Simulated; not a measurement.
# Pb2Ge2Ce2, a composed functional: a self-consistent calculation at fixed positions

Program: an electronic-structure code (development build), plane waves with its own PAW datasets. The cell is a known structure type with other elements put in, at an estimated volume. It was generated, and needn't be a real material.

## Input

Lengths are in Å, energies in eV and positions fractional. Keys for the starting density, mixing and convergence are left out.

```yaml
crystal:
  lattice:
    - [5.051051, 0.0, 0.0]
    - [-2.525525, 4.374343, 0.0]
    - [0.0, 0.0, 8.206294]
  atoms:
    - { symbol: Pb, position: [0.3333, 0.6667, 0.059] }
    - { symbol: Pb, position: [0.6666, 0.3333, 0.559] }
    - { symbol: Ge, position: [0.3333, 0.6667, 0.444] }
    - { symbol: Ge, position: [0.6666, 0.3333, 0.944] }
    - { symbol: Ce, position: [0.0, 0.0, 0.247] }
    - { symbol: Ce, position: [0.0, 0.0, 0.747] }
kpoints:
  mp_grid: { grid: [4, 4, 3], shift: [0.0, 0.0, 0.5] }
magnetization:
  spin_polarized: false
scf:
  occupations: { method: fermi_dirac }
hamiltonian:
  pseudopotentials: { kind: paw }
  xc: { exchange: r2scan, correlation: pbe }
basis:
  ecutwfc: 500
```

## Result

- Free energy: -45620.8168 eV per cell, -7603.4695 eV per atom (its zero depends on the PAW datasets)
- Energy extrapolated to zero smearing: -45620.5072 eV per cell
- Valence electrons: 80
- k-points at the start of the run: 17
- Spin: not polarised

Electrons near each atom are the smooth valence density's integral over a sphere (radii in Å: Pb 1.40, Ge 1.40, Ce 1.40). The spheres may overlap, only waves up to 11 Å⁻¹ are summed, and the values aren't ionic charges.

| Atom | Electrons |
|---|---|
| Pb 1 | 12.09 |
| Pb 2 | 12.09 |
| Ge 3 | 12.74 |
| Ge 4 | 12.74 |
| Ce 5 | 9.23 |
| Ce 6 | 9.23 |

Long-wave Fourier components of the smooth valence density, as its integral over the cell times exp(-iG·r), in electrons:

| h k l | d, Å | Re | Im |
|---|---|---|---|
| 0 1 0 | 4.374 | -7.19 | 0.00 |
| 1 0 0 | 4.374 | -7.20 | -0.01 |
| 1 -1 0 | 4.374 | -7.20 | -0.01 |
| 0 0 2 | 4.103 | 18.0 | 0.89 |
| 0 1 1 | 3.860 | 12.4 | -2.81 |
| 0 1 -1 | 3.860 | -12.4 | -2.81 |
| 1 0 1 | 3.860 | -12.4 | 2.80 |
| 1 0 -1 | 3.860 | 12.4 | 2.81 |
| 1 -1 1 | 3.860 | 12.4 | -2.80 |
| 1 -1 -1 | 3.860 | -12.4 | -2.81 |
| 0 1 2 | 2.993 | -21.8 | -1.54 |
| 0 1 -2 | 2.993 | -21.8 | 1.54 |
| 1 0 2 | 2.993 | -21.8 | -1.55 |
| 1 0 -2 | 2.993 | -21.8 | 1.54 |

This state isn't known to be the ground state.
